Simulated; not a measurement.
# Eu4Zn2As4, LDA: a self-consistent calculation at fixed positions

Program: an electronic-structure code (development build), plane waves with its own PAW datasets. The cell is a known structure type with other elements put in, then strained and with its atoms displaced. It was generated, and needn't be a real material.

## Input

Lengths are in Å, energies in eV and positions fractional. Keys for the starting density, mixing and convergence are left out.

```yaml
crystal:
  lattice:
    - [4.163617, -0.003353, -0.014469]
    - [2.0882, -7.960758, 0.009965]
    - [0.025285, 0.01577, -7.326339]
  atoms:
    - { symbol: Eu, position: [0.774674, 0.593526, 0.545454] }
    - { symbol: Eu, position: [0.281863, 0.422155, 0.058821] }
    - { symbol: Eu, position: [0.504221, 0.9676, 0.18856] }
    - { symbol: Eu, position: [0.551823, 0.074054, 0.710876] }
    - { symbol: Zn, position: [0.920544, 0.204123, 0.367559] }
    - { symbol: Zn, position: [0.118707, 0.792237, 0.843747] }
    - { symbol: As, position: [0.962969, 0.120811, 0.988456] }
    - { symbol: As, position: [0.020382, 0.870845, 0.493492] }
    - { symbol: As, position: [0.662859, 0.637101, 0.904075] }
    - { symbol: As, position: [0.367596, 0.345538, 0.435084] }
kpoints:
  mp_grid: { grid: [5, 3, 3], shift: [0.0, 0.5, 0.0] }
magnetization:
  spin_polarized: false
scf:
  occupations: { method: gaussian, width: 0.0926 }
  lower_state_search: "off"
hamiltonian:
  pseudopotentials: { kind: paw }
  xc: lda
basis:
  ecutwfc: 420
```

## Result

- Free energy: -59831.8585 eV per cell, -5983.1858 eV per atom (its zero depends on the PAW datasets)
- Energy extrapolated to zero smearing: -59831.3921 eV per cell
- Valence electrons: 152
- k-points at the start of the run: 23
- Spin: not polarised

Electrons near each atom are the smooth valence density's integral over a sphere (radii in Å: Eu 1.40, Zn 1.40, As 1.40). The spheres may overlap, only waves up to 11 Å⁻¹ are summed, and the values aren't ionic charges.

| Atom | Electrons |
|---|---|
| Eu 1 | 14.86 |
| Eu 2 | 14.78 |
| Eu 3 | 14.83 |
| Eu 4 | 14.88 |
| Zn 5 | 11.41 |
| Zn 6 | 11.39 |
| As 7 | 14.22 |
| As 8 | 14.17 |
| As 9 | 14.28 |
| As 10 | 14.29 |

Long-wave Fourier components of the smooth valence density, as its integral over the cell times exp(-iG·r), in electrons:

| h k l | d, Å | Re | Im |
|---|---|---|---|
| 0 1 0 | 7.959 | 11.4 | -2.84 |
| 0 0 1 | 7.326 | -1.05 | 3.32 |
| 0 1 -1 | 5.402 | 22.3 | 2.13 |
| 0 1 1 | 5.379 | -19.3 | 0.31 |
| 1 1 0 | 4.030 | -3.61 | 9.22 |
| 1 0 0 | 4.026 | 0.92 | 4.96 |
| 0 2 0 | 3.979 | 6.92 | -7.07 |
| 0 0 2 | 3.663 | 29.9 | 12.4 |
| 1 0 1 | 3.540 | -15.9 | -7.19 |
| 1 1 1 | 3.539 | 1.43 | -6.79 |
| 1 1 -1 | 3.522 | 3.53 | -12.0 |
| 1 0 -1 | 3.517 | 5.65 | -9.18 |
| 0 2 -1 | 3.503 | -14.6 | -8.85 |
| 0 2 1 | 3.491 | 30.8 | -17.2 |

This state isn't known to be the ground state.
